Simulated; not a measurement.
# O2NiNa, r2SCAN: a self-consistent calculation at fixed positions

Program: an electronic-structure code (development build), plane waves with its own PAW datasets. The cell is a slab in vacuum. It was generated, and needn't be a real material.

## Input

Lengths are in Å, energies in eV and positions fractional. Keys for the starting density, mixing and convergence are left out.

```yaml
crystal:
  lattice:
    - [5.585329, 0.0, 0.0]
    - [-0.702946, -2.955215, 0.0]
    - [0.0, 0.0, 18.48838503]
  atoms:
    - { symbol: O, position: [0.31621, 0.543462, 0.50285777] }
    - { symbol: O, position: [0.833037, 0.860454, 0.54025189] }
    - { symbol: Ni, position: [0.024422, 0.855019, 0.45974811] }
    - { symbol: Na, position: [0.556939, 0.162057, 0.52620455] }
kpoints:
  mp_grid: { grid: [4, 6, 1], shift: [0.0, 0.0, 0.0] }
magnetization:
  spin_polarized: false
scf:
  occupations: { method: fermi_dirac }
  lower_state_search: "off"
hamiltonian:
  pseudopotentials: { kind: paw }
  xc: r2scan
efield:
  axis: 3
  dipole_correction: true
basis:
  ecutwfc: 500
```

## Result

- Free energy: -8464.7807 eV per cell, -2116.1952 eV per atom (its zero depends on the PAW datasets)
- Energy extrapolated to zero smearing: -8464.6795 eV per cell
- Valence electrons: 39
- k-points at the start of the run: 14
- Spin: not polarised

Electrons near each atom are the smooth valence density's integral over a sphere (radii in Å: O 0.95, Ni 1.38, Na 1.40). The spheres may overlap, only waves up to 11 Å⁻¹ are summed, and the values aren't ionic charges.

| Atom | Electrons |
|---|---|
| O 1 | 5.42 |
| O 2 | 5.47 |
| Ni 3 | 17.23 |
| Na 4 | 8.91 |

Long-wave Fourier components of the smooth valence density, as its integral over the cell times exp(-iG·r), in electrons:

| h k l | d, Å | Re | Im |
|---|---|---|---|
| 0 0 1 | 18.488 | -37.8 | -1.33 |
| 0 0 2 | 9.244 | 34.3 | 2.46 |
| 0 0 3 | 6.163 | -29.1 | -3.25 |
| 1 0 0 | 5.434 | 9.08 | 0.01 |
| 1 0 1 | 5.213 | -10.7 | -4.31 |
| 1 0 -1 | 5.213 | -6.36 | 4.52 |
| 1 0 2 | 4.684 | 11.0 | 8.01 |
| 1 0 -2 | 4.684 | 2.80 | -8.86 |
| 0 0 4 | 4.622 | 22.7 | 3.60 |
| 1 0 3 | 4.076 | -10.1 | -10.9 |
| 1 0 -3 | 4.076 | 1.17 | 12.6 |
| 0 0 5 | 3.698 | -15.9 | -3.52 |
| 1 0 4 | 3.521 | 8.18 | 12.7 |
| 1 0 -4 | 3.521 | -5.07 | -15.5 |

This state isn't known to be the ground state.
